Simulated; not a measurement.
# K2Se4Nb2, a composed functional: a self-consistent calculation at fixed positions

Program: an electronic-structure code (development build), plane waves with its own PAW datasets. The cell is a slab in vacuum. It was generated, and needn't be a real material.

## Input

Lengths are in Å, energies in eV and positions fractional. Keys for the starting density, mixing and convergence are left out.

```yaml
crystal:
  lattice:
    - [3.552087, 0.0, 0.0]
    - [-0.037204, 17.411449, 0.0]
    - [0.0, 0.0, 14.393419]
  atoms:
    - { symbol: K, position: [0.564693, 0.992155, 0.1771] }
    - { symbol: K, position: [0.599078, 0.507126, 0.171646] }
    - { symbol: Se, position: [0.602026, 0.149929, 0.040919] }
    - { symbol: Se, position: [0.081032, 0.653837, 0.10772] }
    - { symbol: Se, position: [0.57056, 0.34246, 0.027102] }
    - { symbol: Se, position: [0.106382, 0.845393, 0.112457] }
    - { symbol: Nb, position: [0.575268, 0.253224, 0.184182] }
    - { symbol: Nb, position: [0.569609, 0.742727, 0.168656] }
kpoints:
  mp_grid: { grid: [5, 1, 1], shift: [0.5, 0.5, 0.0] }
magnetization:
  spin_polarized: false
scf:
  occupations: { method: fermi_dirac }
  lower_state_search: "off"
hamiltonian:
  pseudopotentials: { kind: paw }
  xc: { exchange: rpw86, correlation: pbe }
basis:
  ecutwfc: 420
```

## Result

- Free energy: -34305.3068 eV per cell, -4288.1633 eV per atom (its zero depends on the PAW datasets)
- Energy extrapolated to zero smearing: -34305.1379 eV per cell
- Valence electrons: 108
- k-points at the start of the run: 3
- Spin: not polarised

Electrons near each atom are the smooth valence density's integral over a sphere (radii in Å: K 1.40, Se 1.40, Nb 1.40). The spheres may overlap, only waves up to 11 Å⁻¹ are summed, and the values aren't ionic charges.

| Atom | Electrons |
|---|---|
| K 1 | 7.82 |
| K 2 | 7.82 |
| Se 3 | 14.73 |
| Se 4 | 15.15 |
| Se 5 | 14.71 |
| Se 6 | 15.03 |
| Nb 7 | 10.87 |
| Nb 8 | 11.21 |

Long-wave Fourier components of the smooth valence density, as its integral over the cell times exp(-iG·r), in electrons:

| h k l | d, Å | Re | Im |
|---|---|---|---|
| 0 1 0 | 17.411 | -0.28 | 0.86 |
| 0 0 1 | 14.393 | 74.2 | -64.3 |
| 0 1 1 | 11.094 | 10.8 | -4.32 |
| 0 1 -1 | 11.094 | -11.5 | -3.40 |
| 0 2 0 | 8.706 | -29.5 | -1.08 |
| 0 2 1 | 7.449 | -22.9 | 14.9 |
| 0 2 -1 | 7.449 | -20.1 | -16.6 |
| 0 0 2 | 7.197 | 10.1 | -72.3 |
| 0 1 2 | 6.651 | 15.0 | -16.8 |
| 0 1 -2 | 6.651 | -16.2 | -15.4 |
| 0 3 0 | 5.804 | 2.51 | 1.91 |
| 0 2 2 | 5.547 | -9.41 | 18.5 |
| 0 2 -2 | 5.547 | -4.11 | -18.8 |
| 0 3 1 | 5.383 | 6.62 | -2.02 |

This state isn't known to be the ground state.
